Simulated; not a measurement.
# Cs2Ag6Se4, a composed functional: a self-consistent calculation at fixed positions

Program: an electronic-structure code (development build), plane waves with its own PAW datasets. The cell is strained, with displaced atoms. It was generated, and needn't be a real material.

## Input

Lengths are in Å, energies in eV and positions fractional. Keys for the starting density, mixing and convergence are left out.

```yaml
crystal:
  lattice:
    - [-0.025483, 4.286764, -0.062174]
    - [8.442275, -2.191416, 0.137481]
    - [3.41512, 0.0975, -8.385471]
  atoms:
    - { symbol: Cs, position: [0.083052, 0.239281, 0.94581] }
    - { symbol: Cs, position: [0.794174, 0.752303, 0.04507] }
    - { symbol: Ag, position: [0.595763, 0.208929, 0.354445] }
    - { symbol: Ag, position: [0.430387, 0.815741, 0.618774] }
    - { symbol: Se, position: [0.581714, 0.025169, 0.764764] }
    - { symbol: Se, position: [0.42473, 0.929508, 0.19397] }
    - { symbol: Ag, position: [0.062024, 0.15339, 0.645125] }
    - { symbol: Ag, position: [0.921297, 0.859626, 0.405778] }
    - { symbol: Se, position: [0.188614, 0.360019, 0.335235] }
    - { symbol: Se, position: [0.878745, 0.621168, 0.663452] }
    - { symbol: Ag, position: [0.721244, 0.362545, 0.537005] }
    - { symbol: Ag, position: [0.338765, 0.627553, 0.444089] }
kpoints:
  mp_grid: { grid: [5, 3, 2], shift: [0.5, 0.0, 0.5] }
magnetization:
  spin_polarized: false
scf:
  occupations: { method: fermi_dirac }
  lower_state_search: "off"
hamiltonian:
  pseudopotentials: { kind: paw }
  xc:
    exchange: { pbe: { weight: 1.0, kappa: 0.545, mu: 0.1089 } }
    correlation: pbesol
basis:
  ecutwfc: 420
```

## Result

- Free energy: -77845.2922 eV per cell, -6487.1077 eV per atom (its zero depends on the PAW datasets)
- Energy extrapolated to zero smearing: -77845.2896 eV per cell
- Valence electrons: 196
- k-points at the start of the run: 15
- Spin: not polarised

Electrons near each atom are the smooth valence density's integral over a sphere (radii in Å: Cs 1.40, Ag 1.40, Se 1.40). The spheres may overlap, only waves up to 11 Å⁻¹ are summed, and the values aren't ionic charges.

| Atom | Electrons |
|---|---|
| Cs 1 | 6.70 |
| Cs 2 | 6.73 |
| Ag 3 | 18.20 |
| Ag 4 | 18.20 |
| Se 5 | 15.44 |
| Se 6 | 15.00 |
| Ag 7 | 18.46 |
| Ag 8 | 18.14 |
| Se 9 | 15.14 |
| Se 10 | 15.08 |
| Ag 11 | 18.20 |
| Ag 12 | 18.10 |

Long-wave Fourier components of the smooth valence density, as the integral over the cell of the density times exp(-iG·r), in electrons:

| h k l | d, Å | Re | Im |
|---|---|---|---|
| 0 0 1 | 8.425 | -78.6 | 1.28 |
| 0 1 0 | 7.846 | 17.9 | 0.43 |
| 0 1 1 | 7.204 | 12.4 | 5.51 |
| 0 1 -1 | 4.915 | 19.1 | -5.12 |
| 0 1 2 | 4.452 | -9.52 | 1.03 |
| 0 0 2 | 4.213 | -2.62 | -3.81 |
| 0 2 1 | 4.191 | 52.7 | 2.62 |
| 1 -1 0 | 4.157 | -21.5 | 11.0 |
| 1 0 0 | 4.112 | -12.7 | 5.30 |
| 0 2 0 | 3.923 | -24.4 | 9.21 |
| 1 0 1 | 3.888 | -14.6 | 7.30 |
| 1 -1 -1 | 3.835 | 8.83 | 3.00 |
| 1 -1 1 | 3.629 | 4.28 | -3.69 |
| 0 2 2 | 3.602 | -29.7 | 3.93 |

This state isn't known to be the ground state.
